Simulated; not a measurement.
# SrFe2As2, PBE0: a self-consistent calculation at fixed positions

Program: an electronic-structure code (development build), plane waves with its own PAW datasets. The cell matches entry 9016523 of the Crystallography Open Database, at 1.010 times its volume per atom.

## Input

Lengths are in Å, energies in eV and positions fractional. Keys for the starting density, mixing and convergence are left out.

```yaml
crystal:
  lattice:
    - [-2.798599, 2.768096, 0.0]
    - [0.0, 2.768096, 6.16908]
    - [2.798599, 2.768096, 0.0]
  atoms:
    - { symbol: Sr, position: [0.0, 0.0, 0.0] }
    - { symbol: Fe, position: [0.75, 0.5, 0.25] }
    - { symbol: Fe, position: [0.25, 0.5, 0.75] }
    - { symbol: As, position: [0.6388, 0.7224, 0.6388] }
    - { symbol: As, position: [0.3612, 0.2776, 0.3612] }
kpoints:
  mp_grid: { grid: [3, 2, 3], shift: [0, 0, 0] }
magnetization:
  spin_polarized: false
scf:
  occupations: { method: fermi_dirac }
hamiltonian:
  pseudopotentials: { kind: paw }
  xc: pbe0
basis:
  ecutwfc: 420
```

## Result

The hybrid ran on the mesh above. Its free energy and density were then corrected to a 5×3×5 mesh, by adding the change that a PBE run showed between the two meshes.

- Free energy: -22218.6236 eV per cell, -4443.7247 eV per atom (its zero depends on the PAW datasets)
- Valence electrons: 72
- k-points at the start of the run: 8
- Spin: not polarised

Electrons near each atom are the smooth valence density's integral over a sphere (radii in Å: Sr 1.40, Fe 1.40, As 1.40). The spheres may overlap, only waves up to 11 Å⁻¹ are summed, and the values aren't ionic charges.

| Atom | Electrons |
|---|---|
| Sr 1 | 8.04 |
| Fe 2 | 15.88 |
| Fe 3 | 15.88 |
| As 4 | 14.32 |
| As 5 | 14.32 |

Long-wave Fourier components of the smooth valence density, as its integral over the cell times exp(-iG·r), in electrons:

| h k l | d, Å | Re | Im |
|---|---|---|---|
| 0 1 0 | 6.169 | -26.2 | 0.00 |
| 0 0 1 | 3.750 | -8.93 | 0.00 |
| 0 1 1 | 3.750 | -8.93 | 0.00 |
| 1 0 0 | 3.750 | -8.93 | 0.00 |
| 1 1 0 | 3.750 | -8.93 | 0.00 |
| 0 2 0 | 3.084 | 8.64 | 0.00 |
| 0 1 -1 | 2.844 | 21.0 | 0.00 |
| 0 2 1 | 2.844 | 21.0 | 0.00 |
| 1 -1 0 | 2.844 | 21.0 | 0.00 |
| 1 2 0 | 2.844 | 21.0 | 0.00 |
| 1 0 -1 | 2.799 | 1.47 | 0.00 |
| 1 1 1 | 2.768 | 1.44 | 0.00 |
| 1 1 -1 | 2.549 | 21.3 | 0.00 |
| 1 -1 -1 | 2.549 | 21.3 | 0.00 |

This state isn't known to be the ground state.
